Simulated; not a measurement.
# Al2HgS4, a composed functional: a self-consistent calculation at fixed positions

Program: an electronic-structure code (development build), plane waves with its own PAW datasets. The cell is strained, with displaced atoms. It was generated, and needn't be a real material.

## Input

Lengths are in Å, energies in eV and positions fractional. Keys for the starting density, mixing and convergence are left out.

```yaml
crystal:
  lattice:
    - [-0.005239, 5.586262, 0.166309]
    - [5.335727, -0.005239, -0.092649]
    - [2.751849, 2.635051, -5.010481]
  atoms:
    - { symbol: Al, position: [0.508791, 0.495577, 0.006355] }
    - { symbol: Hg, position: [0.980718, 0.00567, 0.988029] }
    - { symbol: Al, position: [0.755205, 0.242306, 0.499396] }
    - { symbol: S, position: [0.393583, 0.413781, 0.714945] }
    - { symbol: S, position: [0.596179, 0.145974, 0.26366] }
    - { symbol: S, position: [0.895981, 0.859244, 0.715566] }
    - { symbol: S, position: [0.149576, 0.590968, 0.264501] }
kpoints:
  mp_grid: { grid: [2, 3, 2], shift: [0, 0, 0] }
magnetization:
  spin_polarized: false
scf:
  occupations: { method: cold, width: 0.0391 }
hamiltonian:
  pseudopotentials: { kind: paw }
  xc:
    exchange: hjs_pbesol
    correlation: pbesol
    exx: { coeff: 0.304, omega: 0.256 }
basis:
  ecutwfc: 420
```

## Result

The hybrid ran on the mesh above. Its free energy and density were then corrected to a 4×4×4 mesh, by adding the change that a PBEsol run showed between the two meshes.

- Free energy: -18349.3847 eV per cell, -2621.3407 eV per atom (its zero depends on the PAW datasets)
- Valence electrons: 50
- k-points at the start of the run: 8
- Spin: not polarised

Electrons near each atom are the smooth valence density's integral over a sphere (radii in Å: Al 1.40, Hg 1.40, S 1.32). The spheres may overlap, only waves up to 11 Å⁻¹ are summed, and the values aren't ionic charges.

| Atom | Electrons |
|---|---|
| Al 1 | 2.59 |
| Hg 2 | 18.67 |
| Al 3 | 2.37 |
| S 4 | 5.36 |
| S 5 | 5.58 |
| S 6 | 5.50 |
| S 7 | 5.43 |

Long-wave Fourier components of the smooth valence density, as its integral over the cell times exp(-iG·r), in electrons:

| h k l | d, Å | Re | Im |
|---|---|---|---|
| 0 0 1 | 5.038 | 13.8 | 0.97 |
| 1 0 0 | 5.011 | 13.9 | 2.39 |
| 0 1 1 | 4.782 | 12.9 | 1.97 |
| 1 0 1 | 4.760 | 13.5 | 3.09 |
| 0 1 0 | 4.648 | 12.8 | -1.97 |
| 1 -1 0 | 3.856 | 14.8 | 2.11 |
| 1 1 1 | 3.854 | 14.6 | 1.88 |
| 1 -1 -1 | 3.166 | 12.9 | -10.1 |
| 1 1 0 | 3.087 | 14.5 | 12.1 |
| 1 1 2 | 3.037 | 13.8 | -7.68 |
| 1 -1 1 | 2.968 | 12.6 | 12.7 |
| 1 0 -1 | 2.958 | 12.6 | -0.28 |
| 0 1 2 | 2.887 | 13.1 | 1.34 |
| 1 0 2 | 2.804 | 11.7 | 3.90 |

This state isn't known to be the ground state.
